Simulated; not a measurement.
# Ca4Ga4Pt4, r2SCAN: a self-consistent calculation at fixed positions

Program: an electronic-structure code (development build), plane waves with its own PAW datasets. The cell is disordered. It was generated, and needn't be a real material.

## Input

Lengths are in Å, energies in eV and positions fractional. Keys for the starting density, mixing and convergence are left out.

```yaml
crystal:
  lattice:
    - [6.528021, -1.649746, -0.173031]
    - [0.076002, 6.143837, -0.296965]
    - [-0.560763, 0.166305, 6.790158]
  atoms:
    - { symbol: Ca, position: [0.265207, 0.914647, 0.46017] }
    - { symbol: Ca, position: [0.333437, 0.837041, 0.903445] }
    - { symbol: Ca, position: [0.820815, 0.74318, 0.596406] }
    - { symbol: Ca, position: [0.805261, 0.302857, 0.995686] }
    - { symbol: Ga, position: [0.059973, 0.006636, 0.104356] }
    - { symbol: Ga, position: [0.80572, 0.076501, 0.337882] }
    - { symbol: Ga, position: [0.49883, 0.37014, 0.678624] }
    - { symbol: Ga, position: [0.422025, 0.245096, 0.134312] }
    - { symbol: Pt, position: [0.059127, 0.414182, 0.696452] }
    - { symbol: Pt, position: [0.493276, 0.654503, 0.269115] }
    - { symbol: Pt, position: [0.173832, 0.345621, 0.358965] }
    - { symbol: Pt, position: [0.725686, 0.741044, 0.98971] }
kpoints:
  mp_grid: { grid: [3, 3, 3], shift: [0.0, 0.5, 0.5] }
magnetization:
  spin_polarized: false
scf:
  occupations: { method: fermi_dirac }
  lower_state_search: "off"
hamiltonian:
  pseudopotentials: { kind: paw }
  xc: r2scan
basis:
  ecutwfc: 500
```

## Result

- Free energy: -72598.0289 eV per cell, -6049.8357 eV per atom (its zero depends on the PAW datasets)
- Energy extrapolated to zero smearing: -72597.9322 eV per cell
- Valence electrons: 164
- k-points at the start of the run: 14
- Spin: not polarised

Electrons near each atom are the smooth valence density's integral over a sphere (radii in Å: Ca 1.40, Ga 1.40, Pt 1.40). The spheres may overlap, only waves up to 11 Å⁻¹ are summed, and the values aren't ionic charges.

| Atom | Electrons |
|---|---|
| Ca 1 | 8.53 |
| Ca 2 | 8.55 |
| Ca 3 | 8.57 |
| Ca 4 | 8.59 |
| Ga 5 | 12.34 |
| Ga 6 | 12.01 |
| Ga 7 | 11.78 |
| Ga 8 | 12.14 |
| Pt 9 | 16.96 |
| Pt 10 | 17.06 |
| Pt 11 | 17.12 |
| Pt 12 | 17.06 |

Long-wave Fourier components of the smooth valence density, as the integral over the cell of the density times exp(-iG·r), in electrons:

| h k l | d, Å | Re | Im |
|---|---|---|---|
| 0 0 1 | 6.764 | 4.98 | -20.0 |
| 1 0 0 | 6.505 | -1.87 | -3.87 |
| 0 1 0 | 5.976 | -9.67 | -6.63 |
| 1 -1 0 | 5.031 | 29.2 | 18.6 |
| 1 0 -1 | 4.999 | -0.92 | 5.95 |
| 0 1 -1 | 4.599 | 14.9 | 28.9 |
| 1 0 1 | 4.430 | -13.1 | 24.7 |
| 0 1 1 | 4.367 | 7.70 | -9.04 |
| 1 -1 -1 | 4.135 | -11.5 | 6.26 |
| 1 1 0 | 3.960 | -7.56 | -8.57 |
| 1 -1 1 | 3.945 | 23.4 | -34.4 |
| 1 1 -1 | 3.591 | 8.94 | 3.80 |
| 0 0 2 | 3.382 | -4.85 | -5.71 |
| 1 1 1 | 3.267 | 2.30 | -23.9 |

This state isn't known to be the ground state.
